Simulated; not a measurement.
# K2Al2S4O16C, a composed functional: a self-consistent calculation at fixed positions

Program: an electronic-structure code (development build), plane waves with its own PAW datasets. The cell is a crystal's, with a point defect. It was generated, and needn't be a real material.

## Input

Lengths are in Å, energies in eV and positions fractional. Keys for the starting density, mixing and convergence are left out.

```yaml
crystal:
  lattice:
    - [7.301553, 4.165375, 0.025435]
    - [-2.432892, 4.163714, 0.015967]
    - [0.008007, 0.035809, 8.266557]
  atoms:
    - { symbol: K, position: [0.99142, 0.012094, 0.002974] }
    - { symbol: K, position: [0.528904, 0.509749, 0.013783] }
    - { symbol: Al, position: [0.990896, 0.006377, 0.508284] }
    - { symbol: Al, position: [0.493371, 0.487988, 0.50237] }
    - { symbol: S, position: [0.166454, 0.482696, 0.214989] }
    - { symbol: S, position: [0.677756, 0.967815, 0.209938] }
    - { symbol: S, position: [0.342435, 4.2e-05, 0.786784] }
    - { symbol: S, position: [0.82933, 0.466988, 0.780348] }
    - { symbol: O, position: [0.184463, 0.47146, 0.027625] }
    - { symbol: O, position: [0.660866, 0.996017, 0.00078] }
    - { symbol: O, position: [0.334368, 0.982968, 0.98467] }
    - { symbol: O, position: [0.833608, 0.494391, 0.971853] }
    - { symbol: O, position: [0.165952, 0.1661, 0.29783] }
    - { symbol: O, position: [0.653687, 0.669836, 0.294648] }
    - { symbol: O, position: [0.326389, 0.636819, 0.332995] }
    - { symbol: O, position: [0.8454, 0.166578, 0.319577] }
    - { symbol: O, position: [0.014338, 0.668788, 0.303922] }
    - { symbol: O, position: [0.512061, 0.16712, 0.304453] }
    - { symbol: O, position: [0.169702, 0.170832, 0.674991] }
    - { symbol: O, position: [0.660143, 0.650691, 0.682987] }
    - { symbol: O, position: [0.502509, 0.168329, 0.665881] }
    - { symbol: O, position: [0.996966, 0.655858, 0.678639] }
    - { symbol: O, position: [0.349455, 0.651283, 0.6763] }
    - { symbol: O, position: [0.823076, 0.163966, 0.712006] }
    - { symbol: C, position: [0.665985, 0.960723, 0.774161] }
kpoints:
  mp_grid: { grid: [2, 4, 2], shift: [0.5, 0.0, 0.5] }
magnetization:
  spin_polarized: false
scf:
  occupations: { method: gaussian, width: 0.0181 }
  lower_state_search: "off"
hamiltonian:
  pseudopotentials: { kind: paw }
  xc: { exchange: r2scan, correlation: pbe }
basis:
  ecutwfc: 500
```

## Result

- Free energy: -17109.3298 eV per cell, -684.3732 eV per atom (its zero depends on the PAW datasets)
- Energy extrapolated to zero smearing: -17109.3278 eV per cell
- Valence electrons: 148
- k-points at the start of the run: 8
- Spin: not polarised

Electrons near each atom are the smooth valence density's integral over a sphere (radii in Å: K 1.40, Al 1.40, S 1.32, O 0.95, C 1.06). The spheres may overlap, only waves up to 11 Å⁻¹ are summed, and the values aren't ionic charges.

| Atom | Electrons |
|---|---|
| K 1 | 7.87 |
| K 2 | 7.90 |
| Al 3 | 1.54 |
| Al 4 | 1.85 |
| S 5 | 6.99 |
| S 6 | 6.30 |
| S 7 | 5.95 |
| S 8 | 6.98 |
| O 9 | 5.76 |
| O 10 | 5.63 |
| O 11 | 5.63 |
| O 12 | 5.72 |
| O 13 | 5.66 |
| O 14 | 5.73 |
| O 15 | 5.59 |
| O 16 | 5.51 |
| O 17 | 5.62 |
| O 18 | 5.52 |
| O 19 | 5.50 |
| O 20 | 5.64 |
| O 21 | 5.61 |
| O 22 | 5.52 |
| O 23 | 5.54 |
| O 24 | 5.85 |
| C 25 | 3.33 |

Long-wave Fourier components of the smooth valence density, as its integral over the cell times exp(-iG·r), in electrons:

| h k l | d, Å | Re | Im |
|---|---|---|---|
| 1 0 0 | 8.406 | -3.46 | 4.53 |
| 0 0 1 | 8.266 | 12.8 | 2.30 |
| 1 0 1 | 5.912 | -4.90 | 1.10 |
| 1 0 -1 | 5.876 | 5.24 | 6.40 |
| 0 1 0 | 4.822 | 0.96 | -1.67 |
| 2 0 0 | 4.203 | -3.45 | -4.81 |
| 1 -1 0 | 4.202 | -1.54 | 6.22 |
| 0 1 1 | 4.177 | 2.45 | 2.43 |
| 1 1 0 | 4.164 | -3.65 | 0.18 |
| 0 1 -1 | 4.153 | 1.93 | -3.23 |
| 0 0 2 | 4.133 | -23.4 | -2.14 |
| 2 0 1 | 3.756 | -15.4 | -4.05 |
| 1 -1 -1 | 3.750 | -9.73 | 4.76 |
| 1 -1 1 | 3.741 | 10.6 | -2.67 |

This state isn't known to be the ground state.
